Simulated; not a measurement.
# V2P2, r2SCAN: a self-consistent calculation at fixed positions

Program: an electronic-structure code (development build), plane waves with its own PAW datasets. The cell is a known structure type with other elements put in, at an estimated volume. It was generated, and needn't be a real material.

## Input

Lengths are in Å, energies in eV and positions fractional. Keys for the starting density, mixing and convergence are left out.

```yaml
crystal:
  lattice:
    - [2.67518144, 2.67518144, 0.0]
    - [-2.67518144, 2.67518144, 0.0]
    - [0.0, 0.0, 5.35036289]
  atoms:
    - { symbol: V, position: [0.0, 0.0, 0.0], spin: 2.0 }
    - { symbol: V, position: [0.5, 0.5, 0.5], spin: 2.0 }
    - { symbol: P, position: [0.5, 0.0, 0.25] }
    - { symbol: P, position: [0.0, 0.5, 0.75] }
kpoints:
  mp_grid: { grid: [5, 5, 4], shift: [0.0, 0.0, 0.5] }
magnetization:
  spin_polarized: true
scf:
  occupations: { method: gaussian, width: 0.0929 }
hamiltonian:
  pseudopotentials: { kind: paw }
  xc: r2scan
basis:
  ecutwfc: 500
```

## Result

- Free energy: -7353.6368 eV per cell, -1838.4092 eV per atom (its zero depends on the PAW datasets)
- Energy extrapolated to zero smearing: -7353.6362 eV per cell
- Valence electrons: 36
- k-points at the start of the run: 12
- Spin: collinear
- Total spin moment of the cell: about 4.0 μB

Electrons near each atom are the smooth valence density's integral over a sphere (radii in Å: V 1.40, P 1.39). The spheres may overlap, only waves up to 11 Å⁻¹ are summed, and the values aren't ionic charges. The spin moments are the program's own, from other spheres that don't overlap.

| Atom | Electrons | Spin moment, μB |
|---|---|---|
| V 1 | 12.34 | 1.75 |
| V 2 | 12.34 | 1.75 |
| P 3 | 4.95 | -0.14 |
| P 4 | 4.95 | -0.14 |

Long-wave Fourier components of the smooth valence density, as the integral over the cell of the density times exp(-iG·r), in electrons:

| h k l | d, Å | Re | Im |
|---|---|---|---|
| 0 1 1 | 3.089 | 16.9 | -4.00 |
| 0 1 -1 | 3.089 | 16.9 | 4.00 |
| 1 0 1 | 3.089 | 16.9 | 4.00 |
| 1 0 -1 | 3.089 | 16.9 | -4.00 |
| 0 0 2 | 2.675 | 12.6 | 0.00 |
| 1 1 0 | 2.675 | 12.6 | 0.00 |
| 1 -1 0 | 2.675 | 12.6 | 0.00 |
| 1 1 2 | 1.892 | 11.1 | 0.00 |
| 1 1 -2 | 1.892 | 11.1 | 0.00 |
| 1 -1 2 | 1.892 | 11.1 | 0.00 |
| 1 -1 -2 | 1.892 | 11.1 | 0.00 |
| 0 2 0 | 1.892 | 11.1 | 0.00 |
| 2 0 0 | 1.892 | 11.1 | 0.00 |
| 0 1 3 | 1.613 | 8.51 | -0.40 |

This state isn't known to be the ground state.
